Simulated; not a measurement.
# Ho3Al9, PBE: a self-consistent calculation at fixed positions

Program: an electronic-structure code (development build), plane waves with its own PAW datasets. The cell is strained, with displaced atoms. It was generated, and needn't be a real material.

## Input

Lengths are in Å, energies in eV and positions fractional. Keys for the starting density, mixing and convergence are left out.

```yaml
crystal:
  lattice:
    - [5.996428, -0.074185, -0.061555]
    - [-3.06246, 5.117574, 0.247709]
    - [-0.027391, -3.101227, 6.618839]
  atoms:
    - { symbol: Ho, position: [0.990874, 0.975879, 0.986985] }
    - { symbol: Al, position: [0.51046, 0.027658, 0.028576] }
    - { symbol: Al, position: [0.029557, 0.468472, 0.013609] }
    - { symbol: Al, position: [0.484851, 0.471594, 0.00753] }
    - { symbol: Ho, position: [0.248834, 0.483381, 0.659023] }
    - { symbol: Ho, position: [0.806995, 0.622311, 0.357339] }
    - { symbol: Al, position: [0.320361, 0.56438, 0.301685] }
    - { symbol: Al, position: [0.755067, 0.082604, 0.340134] }
    - { symbol: Al, position: [0.290897, 0.092774, 0.342786] }
    - { symbol: Al, position: [0.215359, 0.953279, 0.656404] }
    - { symbol: Al, position: [0.740914, 0.420682, 0.648133] }
    - { symbol: Al, position: [0.68507, 0.958174, 0.65089] }
kpoints:
  mp_grid: { grid: [4, 4, 3], shift: [0.0, 0.5, 0.0] }
magnetization:
  spin_polarized: false
scf:
  occupations: { method: fermi_dirac }
  lower_state_search: "off"
hamiltonian:
  pseudopotentials: { kind: paw }
  xc: pbe
basis:
  ecutwfc: 420
```

## Result

- Free energy: -38790.2671 eV per cell, -3232.5223 eV per atom (its zero depends on the PAW datasets)
- Energy extrapolated to zero smearing: -38789.3520 eV per cell
- Valence electrons: 90
- k-points at the start of the run: 24
- Spin: not polarised

Electrons near each atom are the smooth valence density's integral over a sphere (radii in Å: Ho 1.40, Al 1.40). The spheres may overlap, only waves up to 11 Å⁻¹ are summed, and the values aren't ionic charges.

| Atom | Electrons |
|---|---|
| Ho 1 | 19.25 |
| Al 2 | 2.22 |
| Al 3 | 2.25 |
| Al 4 | 2.32 |
| Ho 5 | 19.26 |
| Ho 6 | 19.38 |
| Al 7 | 2.45 |
| Al 8 | 2.35 |
| Al 9 | 2.30 |
| Al 10 | 2.30 |
| Al 11 | 2.31 |
| Al 12 | 2.34 |

Long-wave Fourier components of the smooth valence density, as its integral over the cell times exp(-iG·r), in electrons:

| h k l | d, Å | Re | Im |
|---|---|---|---|
| 0 0 1 | 6.744 | -3.60 | 1.61 |
| 1 -1 0 | 5.123 | 23.5 | 0.10 |
| 1 0 0 | 4.982 | 20.5 | -0.35 |
| 0 1 -1 | 4.819 | 20.9 | -1.28 |
| 0 1 0 | 4.691 | -11.1 | 11.0 |
| 1 -1 1 | 4.525 | -12.7 | -3.22 |
| 1 0 -1 | 4.511 | -12.0 | 1.71 |
| 1 -1 -1 | 3.744 | 32.5 | 2.14 |
| 1 0 1 | 3.642 | 33.7 | -2.67 |
| 0 1 -2 | 3.437 | 33.0 | -5.25 |
| 0 0 2 | 3.372 | 5.49 | 2.50 |
| 0 1 1 | 3.300 | 35.3 | -5.98 |
| 1 0 -2 | 3.131 | 37.1 | -3.13 |
| 1 -1 2 | 3.107 | 36.0 | 2.61 |

This state isn't known to be the ground state.
